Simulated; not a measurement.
# O3CoYb, PBE: a self-consistent calculation at fixed positions

Program: an electronic-structure code (development build), plane waves with its own PAW datasets. The cell is a known structure type with other elements put in, at an estimated volume. It was generated, and needn't be a real material.

## Input

Lengths are in Å, energies in eV and positions fractional. Keys for the starting density, mixing and convergence are left out.

```yaml
crystal:
  lattice:
    - [3.6977401, 0.0, 0.0]
    - [0.0, 3.6977401, 0.0]
    - [0.0, 0.0, 3.6977401]
  atoms:
    - { symbol: O, position: [0.5, 0.5, 0.0] }
    - { symbol: O, position: [0.0, 0.5, 0.5] }
    - { symbol: O, position: [0.5, 0.0, 0.5] }
    - { symbol: Co, position: [0.5, 0.5, 0.5] }
    - { symbol: Yb, position: [0.0, 0.0, 0.0] }
kpoints:
  mp_grid: { grid: [5, 5, 5], shift: [0.5, 0.5, 0.5] }
magnetization:
  spin_polarized: true
scf:
  occupations: { method: fermi_dirac }
hamiltonian:
  pseudopotentials: { kind: paw }
  xc: pbe
basis:
  ecutwfc: 420
```

## Result

- Free energy: -20625.1155 eV per cell, -4125.0231 eV per atom (its zero depends on the PAW datasets)
- Energy extrapolated to zero smearing: -20625.0014 eV per cell
- Valence electrons: 59
- k-points at the start of the run: 10
- Spin: collinear
- Total spin moment of the cell: about 2.6 μB

Electrons near each atom are the smooth valence density's integral over a sphere (radii in Å: O 0.95, Co 1.39, Yb 1.40). The spheres may overlap, only waves up to 11 Å⁻¹ are summed, and the values aren't ionic charges. The spin moments are the program's own, from other spheres that don't overlap.

| Atom | Electrons | Spin moment, μB |
|---|---|---|
| O 1 | 5.75 | 0.11 |
| O 2 | 5.75 | 0.11 |
| O 3 | 5.75 | 0.11 |
| Co 4 | 18.49 | 1.59 |
| Yb 5 | 21.86 | 0.53 |

Long-wave Fourier components of the smooth valence density, as the integral over the cell of the density times exp(-iG·r), in electrons:

| h k l | d, Å | Re | Im |
|---|---|---|---|
| 0 0 1 | 3.698 | -0.33 | 0.00 |
| 0 1 0 | 3.698 | -0.33 | 0.00 |
| 1 0 0 | 3.698 | -0.33 | 0.00 |
| 0 1 1 | 2.615 | 22.4 | 0.00 |
| 0 1 -1 | 2.615 | 22.4 | 0.00 |
| 1 0 1 | 2.615 | 22.4 | 0.00 |
| 1 0 -1 | 2.615 | 22.4 | 0.00 |
| 1 1 0 | 2.615 | 22.4 | 0.00 |
| 1 -1 0 | 2.615 | 22.4 | 0.00 |
| 1 1 1 | 2.135 | 12.5 | 0.00 |
| 1 1 -1 | 2.135 | 12.5 | 0.00 |
| 1 -1 1 | 2.135 | 12.5 | 0.00 |
| 1 -1 -1 | 2.135 | 12.5 | 0.00 |
| 0 0 2 | 1.849 | 27.7 | 0.00 |

This state isn't known to be the ground state.
